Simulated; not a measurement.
# Pb4Mg2O10, r2SCAN: a self-consistent calculation at fixed positions

Program: an electronic-structure code (development build), plane waves with its own PAW datasets. The cell is a known structure type with other elements put in, then strained and with its atoms displaced. It was generated, and needn't be a real material.

## Input

Lengths are in Å, energies in eV and positions fractional. Keys for the starting density, mixing and convergence are left out.

```yaml
crystal:
  lattice:
    - [0.058826, 5.791148, 0.037168]
    - [7.093831, -2.823051, -0.090227]
    - [3.158351, -0.010811, -6.458448]
  atoms:
    - { symbol: Pb, position: [0.02547, 0.029822, 0.751529] }
    - { symbol: Pb, position: [0.973278, 0.961839, 0.267211] }
    - { symbol: Pb, position: [0.368157, 0.725445, 0.112004] }
    - { symbol: Pb, position: [0.646193, 0.294937, 0.874166] }
    - { symbol: Mg, position: [0.334532, 0.670185, 0.664722] }
    - { symbol: Mg, position: [0.667356, 0.338371, 0.348808] }
    - { symbol: O, position: [0.411078, 0.813669, 0.415209] }
    - { symbol: O, position: [0.618969, 0.196672, 0.595256] }
    - { symbol: O, position: [0.192539, 0.410152, 0.70167] }
    - { symbol: O, position: [0.793438, 0.583937, 0.294568] }
    - { symbol: O, position: [0.586105, 0.696765, 0.770571] }
    - { symbol: O, position: [0.868774, 0.290883, 0.240785] }
    - { symbol: O, position: [0.411459, 0.29913, 0.216561] }
    - { symbol: O, position: [0.114935, 0.698721, 0.774828] }
    - { symbol: O, position: [0.250048, 0.011835, 0.997231] }
    - { symbol: O, position: [0.748966, 0.012598, 0.000408] }
kpoints:
  mp_grid: { grid: [4, 3, 3], shift: [0.5, 0.5, 0.5] }
magnetization:
  spin_polarized: false
scf:
  occupations: { method: gaussian, width: 0.0355 }
  lower_state_search: "off"
hamiltonian:
  pseudopotentials: { kind: paw }
  xc: r2scan
basis:
  ecutwfc: 500
```

## Result

- Free energy: -57197.5886 eV per cell, -3574.8493 eV per atom (its zero depends on the PAW datasets)
- Energy extrapolated to zero smearing: -57197.5804 eV per cell
- Valence electrons: 136
- k-points at the start of the run: 18
- Spin: not polarised

Electrons near each atom are the smooth valence density's integral over a sphere (radii in Å: Pb 1.40, Mg 1.40, O 0.95). The spheres may overlap, only waves up to 11 Å⁻¹ are summed, and the values aren't ionic charges.

| Atom | Electrons |
|---|---|
| Pb 1 | 11.75 |
| Pb 2 | 11.71 |
| Pb 3 | 11.70 |
| Pb 4 | 11.68 |
| Mg 5 | 13.22 |
| Mg 6 | 13.34 |
| O 7 | 5.55 |
| O 8 | 5.59 |
| O 9 | 5.48 |
| O 10 | 5.55 |
| O 11 | 5.52 |
| O 12 | 5.51 |
| O 13 | 5.45 |
| O 14 | 5.54 |
| O 15 | 5.65 |
| O 16 | 5.64 |

Long-wave Fourier components of the smooth valence density, as its integral over the cell times exp(-iG·r), in electrons:

| h k l | d, Å | Re | Im |
|---|---|---|---|
| 0 0 1 | 6.426 | 7.74 | 1.61 |
| 0 1 0 | 6.366 | 7.44 | -0.13 |
| 0 1 1 | 6.089 | 6.90 | -0.89 |
| 1 0 0 | 5.319 | -8.02 | 2.12 |
| 1 -1 0 | 5.223 | -8.31 | -0.48 |
| 1 -1 -1 | 4.509 | 12.6 | 0.72 |
| 1 0 1 | 4.503 | 12.6 | -1.24 |
| 1 0 -1 | 3.785 | -12.6 | -2.32 |
| 0 1 -1 | 3.758 | 13.7 | 1.08 |
| 1 -1 1 | 3.713 | -8.28 | -1.20 |
| 1 1 1 | 3.641 | -7.46 | 1.27 |
| 0 1 2 | 3.588 | 22.3 | 0.36 |
| 1 -2 -1 | 3.582 | -9.14 | 0.38 |
| 0 2 1 | 3.556 | 24.0 | -2.71 |

This state isn't known to be the ground state.
